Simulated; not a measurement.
# Sr2NBr, HSE06: a self-consistent calculation at fixed positions

Program: an electronic-structure code (development build), plane waves with its own PAW datasets. The cell is strained, with displaced atoms. It was generated, and needn't be a real material.

## Input

Lengths are in Å, energies in eV and positions fractional. Keys for the starting density, mixing and convergence are left out.

```yaml
crystal:
  lattice:
    - [3.893493, -0.020742, -0.019861]
    - [-1.96471, 3.412615, -0.010413]
    - [-0.02479, -2.311644, 7.189282]
  atoms:
    - { symbol: Sr, position: [0.302215, 0.488445, 0.697998] }
    - { symbol: Sr, position: [0.772986, 0.595914, 0.294101] }
    - { symbol: "N", position: [0.506602, 0.121722, 0.515652] }
    - { symbol: Br, position: [0.919521, 0.989852, 0.968353] }
kpoints:
  mp_grid: { grid: [3, 3, 2], shift: [0, 0, 0] }
magnetization:
  spin_polarized: false
scf:
  occupations: { method: gaussian, width: 0.0897 }
hamiltonian:
  pseudopotentials: { kind: paw }
  xc: hse06
basis:
  ecutwfc: 420
```

## Result

The hybrid ran on the mesh above. Its free energy and density were then corrected to a 5×6×3 mesh, by adding the change that a PBE run showed between the two meshes.

- Free energy: -10266.4647 eV per cell, -2566.6162 eV per atom (its zero depends on the PAW datasets)
- Valence electrons: 32
- k-points at the start of the run: 10
- Spin: not polarised

Electrons near each atom are the smooth valence density's integral over a sphere (radii in Å: Sr 1.40, N 1.02, Br 1.40). The spheres may overlap, only waves up to 11 Å⁻¹ are summed, and the values aren't ionic charges.

| Atom | Electrons |
|---|---|
| Sr 1 | 8.33 |
| Sr 2 | 8.05 |
| N 3 | 4.70 |
| Br 4 | 6.25 |

Long-wave Fourier components of the smooth valence density, as the integral over the cell of the density times exp(-iG·r), in electrons:

| h k l | d, Å | Re | Im |
|---|---|---|---|
| 0 0 1 | 7.175 | -4.12 | 1.62 |
| 0 0 2 | 3.587 | -1.64 | 0.24 |
| 0 1 -1 | 3.366 | 0.03 | 2.19 |
| 1 -1 0 | 3.355 | 4.52 | -0.95 |
| 1 0 0 | 3.316 | -1.87 | 2.01 |
| 1 -1 1 | 3.235 | -4.33 | 3.66 |
| 0 1 0 | 3.232 | -3.20 | 0.10 |
| 1 0 -1 | 3.224 | -2.14 | 3.64 |
| 0 1 -2 | 2.891 | 13.7 | -5.48 |
| 1 -1 -1 | 2.875 | 11.6 | 3.25 |
| 1 0 1 | 2.833 | 13.7 | -0.52 |
| 1 0 -2 | 2.670 | 4.08 | -1.62 |
| 1 -1 2 | 2.662 | 0.15 | 0.17 |
| 0 1 1 | 2.654 | 4.68 | 1.76 |

This state isn't known to be the ground state.
